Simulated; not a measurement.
# GaAsO4, PBE: a self-consistent calculation at fixed positions

Program: an electronic-structure code (development build), plane waves with its own PAW datasets. The cell is a known structure type with other elements put in, then strained and with its atoms displaced. It was generated, and needn't be a real material.

## Input

Lengths are in Å, energies in eV and positions fractional. Keys for the starting density, mixing and convergence are left out.

```yaml
crystal:
  lattice:
    - [-2.509194, 2.498188, 3.427398]
    - [2.473151, -2.55221, 3.440665]
    - [2.524239, 2.567254, -3.467263]
  atoms:
    - { symbol: Ga, position: [0.996716, 0.993177, 0.997137] }
    - { symbol: As, position: [0.244035, 0.750298, 0.503208] }
    - { symbol: O, position: [0.397533, 0.354168, 0.516764] }
    - { symbol: O, position: [0.648336, 0.15088, 0.038114] }
    - { symbol: O, position: [0.850486, 0.877848, 0.49609] }
    - { symbol: O, position: [0.117304, 0.619962, 0.958203] }
kpoints:
  mp_grid: { grid: [5, 5, 5], shift: [0.5, 0.5, 0.0] }
magnetization:
  spin_polarized: false
scf:
  occupations: { method: fermi_dirac }
  lower_state_search: "off"
hamiltonian:
  pseudopotentials: { kind: paw }
  xc: pbe
basis:
  ecutwfc: 420
```

## Result

- Free energy: -10902.0954 eV per cell, -1817.0159 eV per atom (its zero depends on the PAW datasets)
- Energy extrapolated to zero smearing: -10902.0741 eV per cell
- Valence electrons: 52
- k-points at the start of the run: 63
- Spin: not polarised

Electrons near each atom are the smooth valence density's integral over a sphere (radii in Å: Ga 1.40, As 1.40, O 0.95). The spheres may overlap, only waves up to 11 Å⁻¹ are summed, and the values aren't ionic charges.

| Atom | Electrons |
|---|---|
| Ga 1 | 12.52 |
| As 2 | 13.70 |
| O 3 | 5.41 |
| O 4 | 5.44 |
| O 5 | 5.45 |
| O 6 | 5.44 |

Long-wave Fourier components of the smooth valence density, as its integral over the cell times exp(-iG·r), in electrons:

| h k l | d, Å | Re | Im |
|---|---|---|---|
| 0 1 -1 | 4.107 | 10.5 | -9.23 |
| 1 0 -1 | 4.061 | 8.93 | 9.76 |
| 1 0 0 | 4.046 | 10.2 | -9.41 |
| 0 1 0 | 4.021 | 9.93 | 10.6 |
| 0 0 1 | 3.568 | -1.25 | 0.89 |
| 1 -1 0 | 3.547 | -1.23 | -1.26 |
| 1 1 -1 | 3.434 | 1.14 | -0.18 |
| 1 -1 1 | 2.533 | 2.00 | 0.59 |
| 1 -1 -1 | 2.499 | 1.80 | 0.22 |
| 1 1 -2 | 2.497 | 16.8 | 15.6 |
| 0 2 -1 | 2.471 | 16.8 | -14.0 |
| 2 0 -1 | 2.463 | 16.3 | -13.8 |
| 1 1 0 | 2.451 | 17.0 | 15.5 |
| 0 1 -2 | 2.163 | 9.97 | 8.75 |

This state isn't known to be the ground state.
